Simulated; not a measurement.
# SrGe2Au2, PBE: a self-consistent calculation at fixed positions

Program: an electronic-structure code (development build), plane waves with its own PAW datasets. The cell is strained, with displaced atoms. It was generated, and needn't be a real material.

## Input

Lengths are in Å, energies in eV and positions fractional. Keys for the starting density, mixing and convergence are left out.

```yaml
crystal:
  lattice:
    - [0.02516, 4.559998, 0.003671]
    - [4.520073, 0.02516, 0.013505]
    - [2.25712, 2.288366, -5.097697]
  atoms:
    - { symbol: Sr, position: [0.994264, 0.010421, 0.978075] }
    - { symbol: Ge, position: [0.391648, 0.408414, 0.227796] }
    - { symbol: Ge, position: [0.634989, 0.611939, 0.757702] }
    - { symbol: Au, position: [0.737444, 0.256634, 0.497642] }
    - { symbol: Au, position: [0.238254, 0.750874, 0.505345] }
kpoints:
  mp_grid: { grid: [4, 4, 4], shift: [0.5, 0.5, 0.5] }
magnetization:
  spin_polarized: false
scf:
  occupations: { method: fermi_dirac }
  lower_state_search: "off"
hamiltonian:
  pseudopotentials: { kind: paw }
  xc: pbe
basis:
  ecutwfc: 420
```

## Result

- Free energy: -38435.1552 eV per cell, -7687.0310 eV per atom (its zero depends on the PAW datasets)
- Energy extrapolated to zero smearing: -38435.1254 eV per cell
- Valence electrons: 76
- k-points at the start of the run: 32
- Spin: not polarised

Electrons near each atom are the smooth valence density's integral over a sphere (radii in Å: Sr 1.40, Ge 1.40, Au 1.40). The spheres may overlap, only waves up to 11 Å⁻¹ are summed, and the values aren't ionic charges.

| Atom | Electrons |
|---|---|
| Sr 1 | 8.03 |
| Ge 2 | 13.07 |
| Ge 3 | 13.14 |
| Au 4 | 17.94 |
| Au 5 | 17.95 |

Long-wave Fourier components of the smooth valence density, as its integral over the cell times exp(-iG·r), in electrons:

| h k l | d, Å | Re | Im |
|---|---|---|---|
| 0 0 1 | 5.106 | -22.3 | 1.41 |
| 1 0 0 | 4.166 | -9.98 | 1.58 |
| 1 0 1 | 4.161 | -10.1 | 1.81 |
| 0 1 0 | 4.142 | -12.3 | 0.75 |
| 0 1 1 | 4.124 | -8.97 | 0.74 |
| 1 1 1 | 3.228 | 0.00 | -2.59 |
| 1 -1 0 | 3.192 | 0.14 | -2.37 |
| 1 1 0 | 2.735 | 28.5 | 0.58 |
| 1 0 -1 | 2.730 | 14.8 | -1.90 |
| 0 1 -1 | 2.727 | 14.2 | -1.86 |
| 1 0 2 | 2.726 | 13.3 | 1.27 |
| 1 1 2 | 2.722 | 25.6 | 1.70 |
| 0 1 2 | 2.711 | 16.8 | 1.15 |
| 1 -1 1 | 2.711 | 29.0 | 2.98 |

This state isn't known to be the ground state.
